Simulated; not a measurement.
# Pd2Er2CeH2, a composed functional: a self-consistent calculation at fixed positions

Program: an electronic-structure code (development build), plane waves with its own PAW datasets. The cell is a stack of two films. It was generated, and needn't be a real material.

## Input

Lengths are in Å, energies in eV and positions fractional. Keys for the starting density, mixing and convergence are left out.

```yaml
crystal:
  lattice:
    - [3.681875, -0.001856, -0.001272]
    - [0.002624, -5.214796, 0.008462]
    - [-0.00252, -0.01186, 7.300168]
  atoms:
    - { symbol: Pd, position: [0.154825, 0.11073, 0.140343] }
    - { symbol: Pd, position: [0.244738, 0.578002, 0.428848] }
    - { symbol: Er, position: [0.757753, 0.648086, 0.150745] }
    - { symbol: Er, position: [0.703654, 0.1614, 0.420683] }
    - { symbol: Ce, position: [0.163338, 0.523864, 0.753191] }
    - { symbol: H, position: [0.494701, 0.779261, 0.768307] }
    - { symbol: H, position: [0.525383, 0.280844, 0.810777] }
kpoints:
  mp_grid: { grid: [5, 4, 3], shift: [0.5, 0.0, 0.0] }
magnetization:
  spin_polarized: false
scf:
  occupations: { method: fermi_dirac }
  lower_state_search: "off"
hamiltonian:
  pseudopotentials: { kind: paw }
  xc: { exchange: { rpbe: 0.14, pbe: 0.86 }, correlation: lda }
basis:
  ecutwfc: 420
```

## Result

- Free energy: -45061.8095 eV per cell, -6437.4014 eV per atom (its zero depends on the PAW datasets)
- Energy extrapolated to zero smearing: -45061.1793 eV per cell
- Valence electrons: 94
- k-points at the start of the run: 31
- Spin: not polarised

Electrons near each atom are the smooth valence density's integral over a sphere (radii in Å: Pd 1.40, Er 1.40, Ce 1.40, H 0.66). The spheres may overlap, only waves up to 11 Å⁻¹ are summed, and the values aren't ionic charges.

| Atom | Electrons |
|---|---|
| Pd 1 | 17.32 |
| Pd 2 | 17.62 |
| Er 3 | 20.15 |
| Er 4 | 20.17 |
| Ce 5 | 9.74 |
| H 6 | 0.75 |
| H 7 | 0.73 |

Long-wave Fourier components of the smooth valence density, as its integral over the cell times exp(-iG·r), in electrons:

| h k l | d, Å | Re | Im |
|---|---|---|---|
| 0 0 1 | 7.300 | -9.67 | -34.3 |
| 0 1 0 | 5.215 | -11.4 | -2.29 |
| 0 1 1 | 4.250 | 3.14 | 2.76 |
| 0 1 -1 | 4.237 | 5.38 | 15.0 |
| 1 0 0 | 3.682 | 5.49 | 2.29 |
| 0 0 2 | 3.650 | 1.84 | -3.32 |
| 1 0 -1 | 3.288 | -2.48 | 3.84 |
| 1 0 1 | 3.287 | 18.7 | -2.45 |
| 1 1 0 | 3.009 | -0.14 | 5.92 |
| 1 -1 0 | 3.006 | -0.60 | 5.06 |
| 0 1 2 | 2.995 | 13.5 | -8.71 |
| 0 1 -2 | 2.986 | -7.07 | -4.18 |
| 1 1 1 | 2.783 | -29.0 | -27.0 |
| 1 -1 -1 | 2.782 | 36.4 | -8.00 |

This state isn't known to be the ground state.
